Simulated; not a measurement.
# Li6Sb2O2, PBE: a self-consistent calculation at fixed positions

Program: an electronic-structure code (development build), plane waves with its own PAW datasets. The cell is disordered. It was generated, and needn't be a real material.

## Input

Lengths are in Å, energies in eV and positions fractional. Keys for the starting density, mixing and convergence are left out.

```yaml
crystal:
  lattice:
    - [5.11969, 0.447093, -0.207648]
    - [0.046389, 5.195849, 0.181528]
    - [-0.011164, -0.189261, 5.116067]
  atoms:
    - { symbol: Li, position: [0.757252, 0.27919, 0.912567] }
    - { symbol: Li, position: [0.773173, 0.729841, 0.73882] }
    - { symbol: Li, position: [0.42774, 0.047477, 0.531173] }
    - { symbol: Li, position: [0.621801, 0.443568, 0.3787] }
    - { symbol: Li, position: [0.872499, 0.014013, 0.318435] }
    - { symbol: Li, position: [0.183985, 0.649971, 0.494081] }
    - { symbol: Sb, position: [0.252802, 0.35021, 0.89755] }
    - { symbol: Sb, position: [0.253241, 0.842825, 0.034349] }
    - { symbol: O, position: [0.85499, 0.648829, 0.139745] }
    - { symbol: O, position: [0.05701, 0.045562, 0.694871] }
kpoints:
  mp_grid: { grid: [4, 4, 4], shift: [0.0, 0.0, 0.0] }
magnetization:
  spin_polarized: false
scf:
  occupations: { method: fermi_dirac }
  lower_state_search: "off"
hamiltonian:
  pseudopotentials: { kind: paw }
  xc: pbe
basis:
  ecutwfc: 420
```

## Result

- Free energy: -15330.9450 eV per cell, -1533.0945 eV per atom (its zero depends on the PAW datasets)
- Energy extrapolated to zero smearing: -15330.9092 eV per cell
- Valence electrons: 60
- k-points at the start of the run: 36
- Spin: not polarised

Electrons near each atom are the smooth valence density's integral over a sphere (radii in Å: Li 1.40, Sb 1.40, O 0.95). The spheres may overlap, only waves up to 11 Å⁻¹ are summed, and the values aren't ionic charges.

| Atom | Electrons |
|---|---|
| Li 1 | 2.95 |
| Li 2 | 2.83 |
| Li 3 | 2.96 |
| Li 4 | 2.80 |
| Li 5 | 2.99 |
| Li 6 | 2.96 |
| Sb 7 | 13.37 |
| Sb 8 | 13.29 |
| O 9 | 5.53 |
| O 10 | 5.64 |

Long-wave Fourier components of the smooth valence density, as its integral over the cell times exp(-iG·r), in electrons:

| h k l | d, Å | Re | Im |
|---|---|---|---|
| 0 1 0 | 5.176 | 1.74 | 3.44 |
| 1 0 0 | 5.115 | 7.12 | -17.1 |
| 0 0 1 | 5.114 | 17.7 | 5.78 |
| 1 1 0 | 3.823 | 1.62 | -0.95 |
| 1 0 -1 | 3.702 | -6.48 | -13.9 |
| 0 1 1 | 3.642 | 6.48 | 3.68 |
| 0 1 -1 | 3.634 | -13.2 | 1.10 |
| 1 0 1 | 3.537 | 9.25 | -10.5 |
| 1 -1 0 | 3.478 | 4.61 | -6.60 |
| 1 1 -1 | 3.111 | -1.08 | 1.40 |
| 1 1 1 | 3.015 | -3.00 | -3.96 |
| 1 -1 -1 | 2.921 | 4.20 | -9.82 |
| 1 -1 1 | 2.833 | -7.67 | 5.86 |
| 0 2 0 | 2.588 | -2.62 | 7.00 |

This state isn't known to be the ground state.
